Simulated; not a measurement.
# Cs4As6, a composed functional: a self-consistent calculation at fixed positions

Program: an electronic-structure code (development build), plane waves with its own PAW datasets. The cell is a known structure type with other elements put in, then strained and with its atoms displaced. It was generated, and needn't be a real material.

## Input

Lengths are in Å, energies in eV and positions fractional. Keys for the starting density, mixing and convergence are left out.

```yaml
crystal:
  lattice:
    - [-5.133887, -0.011621, 4.790299]
    - [5.138695, -0.003788, 4.795378]
    - [0.008295, 7.732, 4.780595]
  atoms:
    - { symbol: Cs, position: [0.758714, 0.253025, 0.489989] }
    - { symbol: Cs, position: [0.24758, 0.765745, 0.494326] }
    - { symbol: As, position: [0.131813, 0.115351, 0.149291] }
    - { symbol: As, position: [0.269288, 0.271768, 0.847823] }
    - { symbol: As, position: [0.85812, 0.871465, 0.872684] }
    - { symbol: As, position: [0.729637, 0.73955, 0.136589] }
    - { symbol: As, position: [0.85263, 0.859388, 0.282583] }
    - { symbol: As, position: [0.152504, 0.146946, 0.717814] }
    - { symbol: Cs, position: [0.713999, 0.288893, 0.010167] }
    - { symbol: Cs, position: [0.271234, 0.723349, 0.00692] }
kpoints:
  mp_grid: { grid: [3, 3, 3], shift: [0.5, 0.0, 0.0] }
magnetization:
  spin_polarized: false
scf:
  occupations: { method: fermi_dirac }
  lower_state_search: "off"
hamiltonian:
  pseudopotentials: { kind: paw }
  xc: { exchange: pbe, correlation: lda }
basis:
  ecutwfc: 420
```

## Result

- Free energy: -52296.7320 eV per cell, -5229.6732 eV per atom (its zero depends on the PAW datasets)
- Energy extrapolated to zero smearing: -52296.7298 eV per cell
- Valence electrons: 126
- k-points at the start of the run: 14
- Spin: not polarised

Electrons near each atom are the smooth valence density's integral over a sphere (radii in Å: Cs 1.40, As 1.40). The spheres may overlap, only waves up to 11 Å⁻¹ are summed, and the values aren't ionic charges.

| Atom | Electrons |
|---|---|
| Cs 1 | 6.70 |
| Cs 2 | 6.70 |
| As 3 | 14.38 |
| As 4 | 14.57 |
| As 5 | 14.58 |
| As 6 | 14.73 |
| As 7 | 14.51 |
| As 8 | 14.57 |
| Cs 9 | 6.72 |
| Cs 10 | 6.72 |

Long-wave Fourier components of the smooth valence density, as its integral over the cell times exp(-iG·r), in electrons:

| h k l | d, Å | Re | Im |
|---|---|---|---|
| 0 0 1 | 7.740 | 29.8 | -1.91 |
| 0 1 0 | 6.390 | 31.5 | 0.66 |
| 1 0 0 | 6.390 | 28.4 | 0.15 |
| 0 1 1 | 6.384 | 31.8 | 0.20 |
| 1 0 1 | 6.374 | 30.6 | 0.81 |
| 1 -1 0 | 5.136 | 54.6 | -0.53 |
| 1 1 1 | 4.793 | -14.9 | -1.51 |
| 1 -1 -1 | 4.283 | 26.6 | -0.55 |
| 1 -1 1 | 4.277 | 25.6 | 0.84 |
| 1 0 -1 | 4.161 | -21.1 | 3.51 |
| 0 1 -1 | 4.158 | -20.3 | 4.76 |
| 0 1 2 | 4.153 | -18.3 | 4.16 |
| 1 0 2 | 4.148 | -19.0 | 5.08 |
| 1 1 0 | 4.081 | -12.2 | 0.19 |

This state isn't known to be the ground state.
